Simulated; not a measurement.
# Ag6Te4Rb2, PBE: a self-consistent calculation at fixed positions

Program: an electronic-structure code (development build), plane waves with its own PAW datasets. The cell is a slab in vacuum. It was generated, and needn't be a real material.

## Input

Lengths are in Å, energies in eV and positions fractional. Keys for the starting density, mixing and convergence are left out.

```yaml
crystal:
  lattice:
    - [9.336537, 0.0, 0.0]
    - [-0.001403, 4.696108, 0.0]
    - [0.0, 0.0, 18.158603]
  atoms:
    - { symbol: Ag, position: [0.598976, 0.348722, 0.074289] }
    - { symbol: Ag, position: [0.603282, 0.861187, 0.175727] }
    - { symbol: Te, position: [0.105918, 0.839549, 0.378252] }
    - { symbol: Te, position: [0.527681, 0.895682, 0.334684] }
    - { symbol: Te, position: [0.379051, 0.893526, 0.074273] }
    - { symbol: Te, position: [0.826481, 0.37296, 0.167592] }
    - { symbol: Ag, position: [0.915611, 0.36216, 0.419093] }
    - { symbol: Ag, position: [0.657436, 0.380827, 0.291027] }
    - { symbol: Rb, position: [0.985399, 0.89971, 0.023082] }
    - { symbol: Rb, position: [0.255695, 0.396372, 0.23723] }
    - { symbol: Ag, position: [0.690669, 0.925478, 0.426237] }
    - { symbol: Ag, position: [0.850572, 0.85686, 0.272554] }
kpoints:
  mp_grid: { grid: [2, 4, 1], shift: [0.0, 0.0, 0.0] }
magnetization:
  spin_polarized: false
scf:
  occupations: { method: fermi_dirac }
  lower_state_search: "off"
hamiltonian:
  pseudopotentials: { kind: paw }
  xc: pbe
basis:
  ecutwfc: 420
```

## Result

- Free energy: -79998.1546 eV per cell, -6666.5129 eV per atom (its zero depends on the PAW datasets)
- Energy extrapolated to zero smearing: -79998.1064 eV per cell
- Valence electrons: 196
- k-points at the start of the run: 6
- Spin: not polarised

Electrons near each atom are the smooth valence density's integral over a sphere (radii in Å: Ag 1.40, Te 1.40, Rb 1.40). The spheres may overlap, only waves up to 11 Å⁻¹ are summed, and the values aren't ionic charges.

| Atom | Electrons |
|---|---|
| Ag 1 | 17.94 |
| Ag 2 | 17.99 |
| Te 3 | 13.99 |
| Te 4 | 14.35 |
| Te 5 | 14.05 |
| Te 6 | 14.12 |
| Ag 7 | 17.84 |
| Ag 8 | 18.08 |
| Rb 9 | 7.43 |
| Rb 10 | 7.45 |
| Ag 11 | 18.19 |
| Ag 12 | 17.93 |

Long-wave Fourier components of the smooth valence density, as its integral over the cell times exp(-iG·r), in electrons:

| h k l | d, Å | Re | Im |
|---|---|---|---|
| 0 0 1 | 18.159 | -3.65 | -135 |
| 1 0 0 | 9.336 | -18.8 | 66.0 |
| 0 0 2 | 9.079 | -18.3 | 14.1 |
| 1 0 1 | 8.303 | 24.0 | 4.42 |
| 1 0 -1 | 8.303 | -75.8 | -27.8 |
| 1 0 2 | 6.509 | 0.87 | 9.66 |
| 1 0 -2 | 6.509 | 13.3 | -45.5 |
| 0 0 3 | 6.053 | 17.4 | -40.4 |
| 1 0 3 | 5.079 | 1.59 | -6.22 |
| 1 0 -3 | 5.079 | 0.18 | -14.3 |
| 0 1 0 | 4.696 | 21.0 | 13.0 |
| 2 0 0 | 4.668 | 2.57 | -18.5 |
| 0 1 1 | 4.546 | 4.07 | -17.1 |
| 0 1 -1 | 4.546 | -17.0 | 4.06 |

This state isn't known to be the ground state.
